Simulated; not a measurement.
# Au2Br6Cs2, a composed functional: a self-consistent calculation at fixed positions

Program: an electronic-structure code (development build), plane waves with its own PAW datasets. The cell is a known structure type with other elements put in, at an estimated volume. It was generated, and needn't be a real material.

## Input

Lengths are in Å, energies in eV and positions fractional. Keys for the starting density, mixing and convergence are left out.

```yaml
crystal:
  lattice:
    - [0.0, 7.80039, 0.0]
    - [7.80039, 0.0, 0.0]
    - [3.900195, 3.900195, -5.693042]
  atoms:
    - { symbol: Au, position: [0.0, 0.0, 0.0] }
    - { symbol: Au, position: [0.5, 0.5, 0.0] }
    - { symbol: Br, position: [0.2258, 0.2258, 0.0] }
    - { symbol: Br, position: [0.2258, 0.7742, 0.0] }
    - { symbol: Br, position: [0.7742, 0.7742, 0.0] }
    - { symbol: Br, position: [0.7742, 0.2258, 0.0] }
    - { symbol: Br, position: [0.7139, 0.7139, 0.5722] }
    - { symbol: Br, position: [0.2861, 0.2861, 0.4278] }
    - { symbol: Cs, position: [0.75, 0.25, 0.5] }
    - { symbol: Cs, position: [0.25, 0.75, 0.5] }
kpoints:
  mp_grid: { grid: [2, 2, 2], shift: [0, 0, 0] }
magnetization:
  spin_polarized: false
scf:
  occupations: { method: fermi_dirac }
hamiltonian:
  pseudopotentials: { kind: paw }
  xc:
    exchange: pbe
    correlation: pbe
    exx: [{ coeff: 0.389, omega: 0.984 }, { coeff: 0.102 }]
basis:
  ecutwfc: 420
```

## Result

The hybrid ran on the mesh above. Its free energy and density were then corrected to a 3×3×3 mesh, by adding the change that a PBE run showed between the two meshes.

- Free energy: -54381.1452 eV per cell, -5438.1145 eV per atom (its zero depends on the PAW datasets)
- Valence electrons: 98
- k-points at the start of the run: 4
- Spin: not polarised

Electrons near each atom are the smooth valence density's integral over a sphere (radii in Å: Au 1.40, Br 1.40, Cs 1.40). The spheres may overlap, only waves up to 11 Å⁻¹ are summed, and the values aren't ionic charges.

| Atom | Electrons |
|---|---|
| Au 1 | 17.86 |
| Au 2 | 17.84 |
| Br 3 | 6.08 |
| Br 4 | 6.08 |
| Br 5 | 6.08 |
| Br 6 | 6.08 |
| Br 7 | 6.14 |
| Br 8 | 6.14 |
| Cs 9 | 6.68 |
| Cs 10 | 6.68 |

Long-wave Fourier components of the smooth valence density, as its integral over the cell times exp(-iG·r), in electrons:

| h k l | d, Å | Re | Im |
|---|---|---|---|
| 0 1 0 | 6.435 | 0.82 | 0.00 |
| 0 1 1 | 6.435 | 0.82 | 0.00 |
| 1 0 0 | 6.435 | 0.82 | 0.00 |
| 1 0 1 | 6.435 | 0.82 | 0.00 |
| 0 0 1 | 5.693 | 32.1 | 0.00 |
| 1 1 1 | 5.516 | 31.3 | 0.00 |
| 1 -1 0 | 5.516 | 31.3 | 0.00 |
| 1 1 0 | 3.961 | 30.1 | 0.00 |
| 1 1 2 | 3.961 | 30.1 | 0.00 |
| 1 -1 1 | 3.961 | 30.1 | 0.00 |
| 1 -1 -1 | 3.961 | 30.1 | 0.00 |
| 0 2 1 | 3.900 | 29.5 | 0.00 |
| 2 0 1 | 3.900 | 29.5 | 0.00 |
| 0 1 2 | 3.413 | 6.52 | 0.00 |

This state isn't known to be the ground state.
